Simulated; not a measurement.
# IrRb2F6, r2SCAN: a self-consistent calculation at fixed positions

Program: an electronic-structure code (development build), plane waves with its own PAW datasets. The cell is a slab in vacuum. It was generated, and needn't be a real material.

## Input

Lengths are in Å, energies in eV and positions fractional. Keys for the starting density, mixing and convergence are left out.

```yaml
crystal:
  lattice:
    - [5.981823, 0.0, 0.0]
    - [-0.016001, 4.834859, 0.0]
    - [0.0, 0.0, 14.272233]
  atoms:
    - { symbol: Ir, position: [0.451489, 0.489438, 0.340363], spin: 1.0 }
    - { symbol: Rb, position: [0.951136, 0.195752, 0.218852], spin: 0.0 }
    - { symbol: Rb, position: [0.443446, 0.763371, 0.087483], spin: 0.0 }
    - { symbol: F, position: [0.19106, 0.272265, 0.037597], spin: 0.0 }
    - { symbol: F, position: [0.450098, 0.282446, 0.207293], spin: 0.0 }
    - { symbol: F, position: [0.713871, 0.290381, 0.015268], spin: 0.0 }
    - { symbol: F, position: [0.955804, 0.706463, 0.085289], spin: 0.0 }
    - { symbol: F, position: [0.209836, 0.709756, 0.27496], spin: 0.0 }
    - { symbol: F, position: [0.675163, 0.692613, 0.263841], spin: 0.0 }
kpoints:
  mp_grid: { grid: [3, 4, 1], shift: [0.5, 0.0, 0.0] }
magnetization:
  spin_polarized: true
scf:
  occupations: { method: fermi_dirac, width: 0.0257 }
hamiltonian:
  pseudopotentials: { kind: paw }
  xc: r2scan
basis:
  ecutwfc: 500
```

## Result

- Free energy: -23356.0070 eV per cell, -2595.1119 eV per atom (its zero depends on the PAW datasets)
- Energy extrapolated to zero smearing: -23356.0036 eV per cell
- Valence electrons: 77
- k-points at the start of the run: 7
- Spin: collinear
- Total spin moment of the cell: about -1.0 μB

Electrons near each atom are the smooth valence density's integral over a sphere (radii in Å: Ir 1.40, Rb 1.40, F 0.96). The spheres may overlap, only waves up to 11 Å⁻¹ are summed, and the values aren't ionic charges. The spin moments are the program's own, from other spheres that don't overlap.

| Atom | Electrons | Spin moment, μB |
|---|---|---|
| Ir 1 | 15.57 | 0.36 |
| Rb 2 | 7.44 | 0.00 |
| Rb 3 | 7.45 | 0.00 |
| F 4 | 6.44 | -0.61 |
| F 5 | 6.65 | 0.10 |
| F 6 | 6.40 | -0.69 |
| F 7 | 6.48 | -0.53 |
| F 8 | 6.66 | -0.01 |
| F 9 | 6.68 | -0.01 |

Long-wave Fourier components of the smooth valence density, as its integral over the cell times exp(-iG·r), in electrons:

| h k l | d, Å | Re | Im |
|---|---|---|---|
| 0 0 1 | 14.272 | 20.2 | -53.1 |
| 0 0 2 | 7.136 | -13.1 | -6.52 |
| 1 0 0 | 5.982 | -14.0 | -5.15 |
| 1 0 1 | 5.517 | 2.61 | 14.7 |
| 1 0 -1 | 5.517 | 12.9 | -9.57 |
| 0 1 0 | 4.835 | -20.1 | -0.80 |
| 0 0 3 | 4.757 | 19.8 | 1.41 |
| 1 0 2 | 4.584 | 9.67 | -8.80 |
| 1 0 -2 | 4.584 | 5.16 | 14.0 |
| 0 1 1 | 4.579 | 7.96 | 9.34 |
| 0 1 -1 | 4.579 | -0.01 | -20.6 |
| 0 1 2 | 4.003 | 4.17 | -16.8 |
| 0 1 -2 | 4.003 | 6.23 | 3.50 |
| 1 -1 0 | 3.766 | 12.3 | 2.39 |

This state isn't known to be the ground state.
